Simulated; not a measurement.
# N2, a composed functional: a self-consistent calculation at fixed positions

Program: an electronic-structure code (development build), plane waves with its own PAW datasets. The system is an isolated atom, molecule or cluster in a periodic box.

## Input

Lengths are in Å, energies in eV and positions fractional. Keys for the starting density, mixing and convergence are left out.

```yaml
crystal:
  lattice:
    - [8.468036, 0.0, 0.0]
    - [0.0, 11.211269, 0.0]
    - [0.0, 0.0, 9.697888]
  atoms:
    - { symbol: "N", position: [0.518115, 0.636405, 0.554455] }
    - { symbol: "N", position: [0.518233, 0.487509, 0.555226] }
kpoints:
  mp_grid: { grid: [1, 1, 1], shift: [0.0, 0.0, 0.0] }
magnetization:
  spin_polarized: false
scf:
  occupations: { method: cold, width: 0.0113 }
  lower_state_search: "off"
hamiltonian:
  pseudopotentials: { kind: paw }
  xc:
    exchange: { pbe: { weight: 1.0, kappa: 0.65, mu: 0.1474 } }
    correlation: pbe
basis:
  ecutwfc: 420
```

## Result

- Free energy: -750.2126 eV per cell, -375.1063 eV per atom (its zero depends on the PAW datasets)
- Energy extrapolated to zero smearing: -750.2126 eV per cell
- Valence electrons: 10
- k-points at the start of the run: 1
- Spin: not polarised

Electrons near each atom are the smooth valence density's integral over a sphere (radii in Å: N 1.02). The spheres may overlap, only waves up to 11 Å⁻¹ are summed, and the values aren't ionic charges.

| Atom | Electrons |
|---|---|
| N 1 | 4.18 |
| N 2 | 4.18 |

Long-wave Fourier components of the smooth valence density, as its integral over the cell times exp(-iG·r), in electrons:

| h k l | d, Å | Re | Im |
|---|---|---|---|
| 0 1 0 | 11.211 | -7.97 | 3.27 |
| 0 0 1 | 9.698 | -8.96 | 3.22 |
| 1 0 0 | 8.468 | -9.31 | 1.07 |
| 0 1 1 | 7.335 | 6.10 | -5.50 |
| 0 1 -1 | 7.335 | 8.18 | -0.37 |
| 1 1 0 | 6.757 | 7.08 | -3.90 |
| 1 -1 0 | 6.757 | 7.77 | 2.19 |
| 1 0 1 | 6.379 | 8.02 | -3.96 |
| 1 0 -1 | 6.379 | 8.70 | 2.04 |
| 0 2 0 | 5.606 | 3.67 | -3.62 |
| 1 1 1 | 5.544 | -5.10 | 5.79 |
| 1 1 -1 | 5.544 | -7.60 | 1.22 |
| 1 -1 1 | 5.544 | -7.67 | 0.53 |
| 1 -1 -1 | 5.544 | -6.28 | -4.48 |

This state isn't known to be the ground state.
